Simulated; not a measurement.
# K2Y, PBE: a self-consistent calculation at fixed positions

Program: an electronic-structure code (development build), plane waves with its own PAW datasets. The cell is a known structure type with other elements put in, then strained and with its atoms displaced. It was generated, and needn't be a real material.

## Input

Lengths are in Å, energies in eV and positions fractional. Keys for the starting density, mixing and convergence are left out.

```yaml
crystal:
  lattice:
    - [-0.007121, 4.781881, 0.001895]
    - [4.790421, -0.007121, 0.003069]
    - [2.388074, 2.385172, -5.568692]
  atoms:
    - { symbol: K, position: [0.744851, 0.236965, 0.5104] }
    - { symbol: K, position: [0.263373, 0.755018, 0.488375] }
    - { symbol: "Y", position: [0.98492, 0.013199, 0.993345] }
kpoints:
  mp_grid: { grid: [4, 4, 3], shift: [0.0, 0.0, 0.5] }
magnetization:
  spin_polarized: false
scf:
  occupations: { method: fermi_dirac }
  lower_state_search: "off"
hamiltonian:
  pseudopotentials: { kind: paw }
  xc: pbe
basis:
  ecutwfc: 420
```

## Result

- Free energy: -6920.9124 eV per cell, -2306.9708 eV per atom (its zero depends on the PAW datasets)
- Energy extrapolated to zero smearing: -6920.8194 eV per cell
- Valence electrons: 29
- k-points at the start of the run: 26
- Spin: not polarised

Electrons near each atom are the smooth valence density's integral over a sphere (radii in Å: K 1.40, Y 1.40). The spheres may overlap, only waves up to 11 Å⁻¹ are summed, and the values aren't ionic charges.

| Atom | Electrons |
|---|---|
| K 1 | 7.90 |
| K 2 | 7.90 |
| Y 3 | 8.75 |

Long-wave Fourier components of the smooth valence density, as its integral over the cell times exp(-iG·r), in electrons:

| h k l | d, Å | Re | Im |
|---|---|---|---|
| 0 0 1 | 5.571 | -5.99 | 0.30 |
| 0 1 0 | 4.403 | 7.92 | -0.59 |
| 0 1 1 | 4.399 | 7.36 | -0.29 |
| 1 0 0 | 4.396 | 6.41 | 0.70 |
| 1 0 1 | 4.393 | 6.98 | 0.99 |
| 1 -1 0 | 3.389 | -5.10 | 1.60 |
| 1 1 1 | 3.379 | -5.02 | 0.28 |
| 0 1 -1 | 2.937 | 3.65 | -0.64 |
| 1 0 -1 | 2.934 | 6.13 | 0.23 |
| 0 1 2 | 2.933 | 4.12 | -0.02 |
| 1 0 2 | 2.932 | 5.60 | 0.86 |
| 1 -1 1 | 2.896 | 14.6 | 0.63 |
| 1 -1 -1 | 2.895 | 14.6 | 0.14 |
| 1 1 0 | 2.891 | 14.6 | 0.05 |

This state isn't known to be the ground state.
